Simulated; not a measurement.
# F18Ba3Pb3, r2SCAN: a self-consistent calculation at fixed positions

Program: an electronic-structure code (development build), plane waves with its own PAW datasets. The cell is a slab in vacuum. It was generated, and needn't be a real material.

## Input

Lengths are in Å, energies in eV and positions fractional. Keys for the starting density, mixing and convergence are left out.

```yaml
crystal:
  lattice:
    - [5.08728, 0.0, 0.0]
    - [-0.568393, 4.977955, 0.0]
    - [0.0, 0.0, 31.17262454]
  atoms:
    - { symbol: F, position: [0.169239, 0.175309, 0.38775777] }
    - { symbol: F, position: [0.053457, 0.056224, 0.54206047] }
    - { symbol: F, position: [0.951992, 0.952506, 0.70020029] }
    - { symbol: F, position: [0.835725, 0.254545, 0.29465713] }
    - { symbol: F, position: [0.695849, 0.123833, 0.45205743] }
    - { symbol: F, position: [0.575841, 0.01686, 0.61006647] }
    - { symbol: F, position: [0.251839, 0.837047, 0.29610923] }
    - { symbol: F, position: [0.120156, 0.70347, 0.45092714] }
    - { symbol: F, position: [0.991776, 0.58846, 0.60913037] }
    - { symbol: F, position: [0.714909, 0.741226, 0.27267515] }
    - { symbol: F, position: [0.590603, 0.605151, 0.43090771] }
    - { symbol: F, position: [0.473491, 0.486174, 0.58571056] }
    - { symbol: F, position: [0.654622, 0.05182, 0.36437996] }
    - { symbol: F, position: [0.516051, 0.939023, 0.52186349] }
    - { symbol: F, position: [0.408571, 0.82397, 0.68039487] }
    - { symbol: F, position: [0.06627, 0.637728, 0.36385445] }
    - { symbol: F, position: [0.936254, 0.530917, 0.52272825] }
    - { symbol: F, position: [0.809889, 0.393284, 0.68198329] }
    - { symbol: Ba, position: [0.456381, 0.439039, 0.32897718] }
    - { symbol: Ba, position: [0.315319, 0.3315, 0.4876013] }
    - { symbol: Ba, position: [0.202434, 0.216097, 0.64377936] }
    - { symbol: Pb, position: [0.88773, 0.877493, 0.41016381] }
    - { symbol: Pb, position: [0.766201, 0.767896, 0.56665338] }
    - { symbol: Pb, position: [0.658976, 0.64136, 0.72732485] }
kpoints:
  mp_grid: { grid: [4, 4, 1], shift: [0.0, 0.5, 0.0] }
magnetization:
  spin_polarized: false
scf:
  occupations: { method: fermi_dirac, width: 0.017 }
  lower_state_search: "off"
hamiltonian:
  pseudopotentials: { kind: paw }
  xc: r2scan
efield:
  axis: 3
  dipole_correction: true
basis:
  ecutwfc: 500
```

## Result

- Free energy: -68239.4924 eV per cell, -2843.3122 eV per atom (its zero depends on the PAW datasets)
- Energy extrapolated to zero smearing: -68239.4862 eV per cell
- Valence electrons: 198
- k-points at the start of the run: 8
- Spin: not polarised

Electrons near each atom are the smooth valence density's integral over a sphere (radii in Å: F 0.96, Ba 1.40, Pb 1.40). The spheres may overlap, only waves up to 11 Å⁻¹ are summed, and the values aren't ionic charges.

| Atom | Electrons |
|---|---|
| F 1 | 6.71 |
| F 2 | 6.73 |
| F 3 | 6.72 |
| F 4 | 6.48 |
| F 5 | 6.72 |
| F 6 | 6.72 |
| F 7 | 6.46 |
| F 8 | 6.76 |
| F 9 | 6.75 |
| F 10 | 6.40 |
| F 11 | 6.75 |
| F 12 | 6.75 |
| F 13 | 6.70 |
| F 14 | 6.71 |
| F 15 | 6.71 |
| F 16 | 6.68 |
| F 17 | 6.74 |
| F 18 | 6.74 |
| Ba 19 | 7.36 |
| Ba 20 | 7.37 |
| Ba 21 | 7.37 |
| Pb 22 | 12.22 |
| Pb 23 | 12.20 |
| Pb 24 | 11.96 |

Long-wave Fourier components of the smooth valence density, as the integral over the cell of the density times exp(-iG·r), in electrons:

| h k l | d, Å | Re | Im |
|---|---|---|---|
| 0 0 1 | 31.173 | -131 | 3.28 |
| 0 0 2 | 15.586 | 11.2 | -0.04 |
| 0 0 3 | 10.391 | 37.7 | -3.90 |
| 0 0 4 | 7.793 | -7.57 | 0.82 |
| 0 0 5 | 6.234 | -14.2 | 6.24 |
| 0 0 6 | 5.195 | -10.5 | -10.1 |
| 1 0 0 | 5.054 | 3.93 | 28.0 |
| 1 0 1 | 4.989 | -12.3 | -18.0 |
| 1 0 -1 | 4.989 | 0.89 | -8.64 |
| 0 1 0 | 4.978 | 4.07 | 27.3 |
| 0 1 1 | 4.916 | -10.5 | -19.7 |
| 0 1 -1 | 4.916 | -0.65 | -8.50 |
| 1 0 2 | 4.808 | 9.76 | -1.46 |
| 1 0 -2 | 4.808 | 2.14 | -12.3 |

This state isn't known to be the ground state.
